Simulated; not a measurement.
# O8Ni2Hg2, RPBE: a self-consistent calculation at fixed positions

Program: an electronic-structure code (development build), plane waves with its own PAW datasets. The cell is a known structure type with other elements put in, at an estimated volume. It was generated, and needn't be a real material.

## Input

Lengths are in Å, energies in eV and positions fractional. Keys for the starting density, mixing and convergence are left out.

```yaml
crystal:
  lattice:
    - [0.0, 5.87465902, 0.0]
    - [5.47298952, -2.93733001, 0.0]
    - [1.8950456, 0.0, -4.62749532]
  atoms:
    - { symbol: O, position: [0.1888, 0.1964, 0.968] }
    - { symbol: O, position: [0.9924, 0.8036, 0.532] }
    - { symbol: O, position: [0.8112, 0.8036, 0.032] }
    - { symbol: O, position: [0.0076, 0.1964, 0.468] }
    - { symbol: O, position: [0.4782, 0.2282, 0.5312] }
    - { symbol: O, position: [0.25, 0.7718, 0.9688] }
    - { symbol: O, position: [0.5218, 0.7718, 0.4688] }
    - { symbol: O, position: [0.75, 0.2282, 0.0312] }
    - { symbol: Ni, position: [0.18801, 0.0, 0.75] }
    - { symbol: Ni, position: [0.81199, 0.0, 0.25] }
    - { symbol: Hg, position: [0.5, 0.5, 0.0] }
    - { symbol: Hg, position: [0.0, 0.5, 0.5] }
kpoints:
  mp_grid: { grid: [4, 4, 4], shift: [0.0, 0.0, 0.0] }
magnetization:
  spin_polarized: false
scf:
  occupations: { method: tetrahedron }
  lower_state_search: "off"
hamiltonian:
  pseudopotentials: { kind: paw }
  xc: rpbe
basis:
  ecutwfc: 420
```

## Result

- Free energy: -43878.7180 eV per cell, -3656.5598 eV per atom (its zero depends on the PAW datasets)
- Valence electrons: 124
- k-points at the start of the run: 24
- Spin: not polarised

Electrons near each atom are the smooth valence density's integral over a sphere (radii in Å: O 0.95, Ni 1.38, Hg 1.40). The spheres may overlap, only waves up to 11 Å⁻¹ are summed, and the values aren't ionic charges.

| Atom | Electrons |
|---|---|
| O 1 | 5.61 |
| O 2 | 5.61 |
| O 3 | 5.61 |
| O 4 | 5.61 |
| O 5 | 5.51 |
| O 6 | 5.51 |
| O 7 | 5.51 |
| O 8 | 5.51 |
| Ni 9 | 19.28 |
| Ni 10 | 19.28 |
| Hg 11 | 18.72 |
| Hg 12 | 18.72 |

Long-wave Fourier components of the smooth valence density, as its integral over the cell times exp(-iG·r), in electrons:

| h k l | d, Å | Re | Im |
|---|---|---|---|
| 1 0 0 | 5.082 | 16.1 | 0.00 |
| 1 -1 0 | 5.082 | 16.1 | 0.00 |
| 0 1 0 | 5.065 | 8.79 | 0.00 |
| 1 0 1 | 3.800 | 5.41 | 0.00 |
| 1 -1 -1 | 3.800 | -5.41 | 0.00 |
| 1 -1 1 | 3.137 | 51.0 | 0.00 |
| 1 0 -1 | 3.137 | -51.0 | 0.00 |
| 1 1 1 | 2.950 | 48.9 | 0.00 |
| 1 -2 -1 | 2.950 | -48.9 | 0.00 |
| 2 -1 0 | 2.937 | -38.3 | 0.00 |
| 1 1 0 | 2.927 | 12.1 | 0.00 |
| 1 -2 0 | 2.927 | 12.1 | 0.00 |
| 2 0 0 | 2.541 | 5.83 | 0.00 |
| 2 -2 0 | 2.541 | 5.83 | 0.00 |

This state isn't known to be the ground state.
